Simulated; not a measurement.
# PLa, r2SCAN with spin-orbit coupling: a self-consistent calculation at fixed positions

Program: an electronic-structure code (development build), plane waves with its own PAW datasets. The cell is a known structure type with other elements put in, then strained and with its atoms displaced. It was generated, and needn't be a real material.

## Input

Lengths are in Å, energies in eV and positions fractional. Keys for the starting density, mixing and convergence are left out.

```yaml
crystal:
  lattice:
    - [-0.041296, 2.916563, 2.932084]
    - [2.915804, 0.032963, 2.857825]
    - [2.901717, 2.828217, 0.04705]
  atoms:
    - { symbol: P, position: [0.036767, 0.030497, 0.956994] }
    - { symbol: La, position: [0.418934, 0.584578, 0.568021] }
kpoints:
  mp_grid: { grid: [5, 6, 6], shift: [0.5, 0.0, 0.0] }
magnetization:
  noncollinear: true
  spin_orbit: true
scf:
  occupations: { method: fermi_dirac }
hamiltonian:
  pseudopotentials: { kind: paw_fr }
  xc: r2scan
basis:
  ecutwfc: 500
```

## Result

- Free energy: -7012.0887 eV per cell, -3506.0444 eV per atom (its zero depends on the PAW datasets)
- Energy extrapolated to zero smearing: -7012.0881 eV per cell
- Valence electrons: 16
- k-points at the start of the run: 92
- Spin: spinor wavefunctions, with every site's spin moment under 0.01 μB

Electrons near each atom are the smooth valence density's integral over a sphere (radii in Å: P 1.39, La 1.40). The spheres may overlap, only waves up to 11 Å⁻¹ are summed, and the values aren't ionic charges.

| Atom | Electrons |
|---|---|
| P 1 | 4.88 |
| La 2 | 8.41 |

Long-wave Fourier components of the smooth valence density, as its integral over the cell times exp(-iG·r), in electrons:

| h k l | d, Å | Re | Im |
|---|---|---|---|
| 1 0 0 | 3.410 | -1.91 | -2.99 |
| 1 1 1 | 3.347 | -1.98 | 1.72 |
| 0 1 0 | 3.294 | -1.79 | 1.95 |
| 0 0 1 | 3.272 | -2.04 | 2.55 |
| 0 1 1 | 2.929 | 4.00 | -2.89 |
| 1 1 0 | 2.869 | 5.29 | -0.83 |
| 1 0 1 | 2.854 | 5.40 | 0.36 |
| 2 1 1 | 2.067 | 1.95 | -0.05 |
| 1 -1 0 | 2.063 | 1.16 | 1.32 |
| 1 0 -1 | 2.059 | 1.24 | 1.07 |
| 1 2 1 | 2.041 | 1.13 | -1.34 |
| 1 1 2 | 2.025 | 1.23 | -1.07 |
| 0 1 -1 | 1.982 | 1.58 | -0.26 |
| 1 -1 -1 | 1.779 | -0.14 | -0.88 |

This state isn't known to be the ground state.
